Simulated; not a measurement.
# Pr2Ti2S2O5, r2SCAN: a self-consistent calculation at fixed positions

Program: an electronic-structure code (development build), plane waves with its own PAW datasets. The cell is strained, with displaced atoms. It was generated, and needn't be a real material.

## Input

Lengths are in Å, energies in eV and positions fractional. Keys for the starting density, mixing and convergence are left out.

```yaml
crystal:
  lattice:
    - [0.116044, 3.683485, -0.040263]
    - [3.981743, 0.116044, -0.204146]
    - [2.656323, 2.019567, -11.866139]
  atoms:
    - { symbol: Pr, position: [0.33226, 0.25003, 0.330975] }
    - { symbol: Pr, position: [0.661723, 0.657309, 0.66944] }
    - { symbol: Ti, position: [0.042493, 0.036615, 0.85334] }
    - { symbol: Ti, position: [0.901324, 0.93266, 0.153969] }
    - { symbol: S, position: [0.245622, 0.208694, 0.573257] }
    - { symbol: S, position: [0.842031, 0.798729, 0.405692] }
    - { symbol: O, position: [0.617437, 0.107139, 0.815659] }
    - { symbol: O, position: [0.140565, 0.600155, 0.799777] }
    - { symbol: O, position: [0.391954, 0.920135, 0.205019] }
    - { symbol: O, position: [0.937927, 0.417948, 0.179112] }
    - { symbol: O, position: [0.928746, 0.059779, 0.002089] }
kpoints:
  mp_grid: { grid: [5, 5, 2], shift: [0.0, 0.5, 0.5] }
magnetization:
  spin_polarized: false
scf:
  occupations: { method: fermi_dirac }
  lower_state_search: standard
hamiltonian:
  pseudopotentials: { kind: paw }
  xc: r2scan
basis:
  ecutwfc: 500
```

## Result

- Free energy: -23577.6208 eV per cell, -2143.4201 eV per atom (its zero depends on the PAW datasets)
- Energy extrapolated to zero smearing: -23577.2767 eV per cell
- Valence electrons: 92
- k-points at the start of the run: 25
- Spin: not polarised

Electrons near each atom are the smooth valence density's integral over a sphere (radii in Å: Pr 1.40, Ti 1.40, S 1.32, O 0.95). The spheres may overlap, only waves up to 11 Å⁻¹ are summed, and the values aren't ionic charges.

| Atom | Electrons |
|---|---|
| Pr 1 | 10.54 |
| Pr 2 | 10.43 |
| Ti 3 | 12.07 |
| Ti 4 | 11.90 |
| S 5 | 5.43 |
| S 6 | 5.56 |
| O 7 | 5.84 |
| O 8 | 5.74 |
| O 9 | 5.81 |
| O 10 | 5.71 |
| O 11 | 5.77 |

Long-wave Fourier components of the smooth valence density, as its integral over the cell times exp(-iG·r), in electrons:

| h k l | d, Å | Re | Im |
|---|---|---|---|
| 0 0 1 | 11.696 | 6.06 | -1.02 |
| 0 0 2 | 5.848 | -23.0 | 0.81 |
| 0 1 1 | 3.972 | 9.96 | -5.31 |
| 0 0 3 | 3.899 | -13.6 | 0.72 |
| 0 1 0 | 3.841 | 18.5 | -1.93 |
| 0 1 2 | 3.686 | 12.6 | 2.22 |
| 1 0 1 | 3.643 | 12.8 | 3.20 |
| 1 0 0 | 3.624 | 14.0 | 2.31 |
| 0 1 -1 | 3.394 | 16.1 | 2.72 |
| 1 0 2 | 3.348 | 14.7 | 3.00 |
| 1 0 -1 | 3.306 | 16.3 | 5.36 |
| 0 1 3 | 3.187 | -4.50 | 1.86 |
| 0 0 4 | 2.924 | -12.2 | -0.20 |
| 1 0 3 | 2.915 | -6.36 | -1.41 |

This state isn't known to be the ground state.
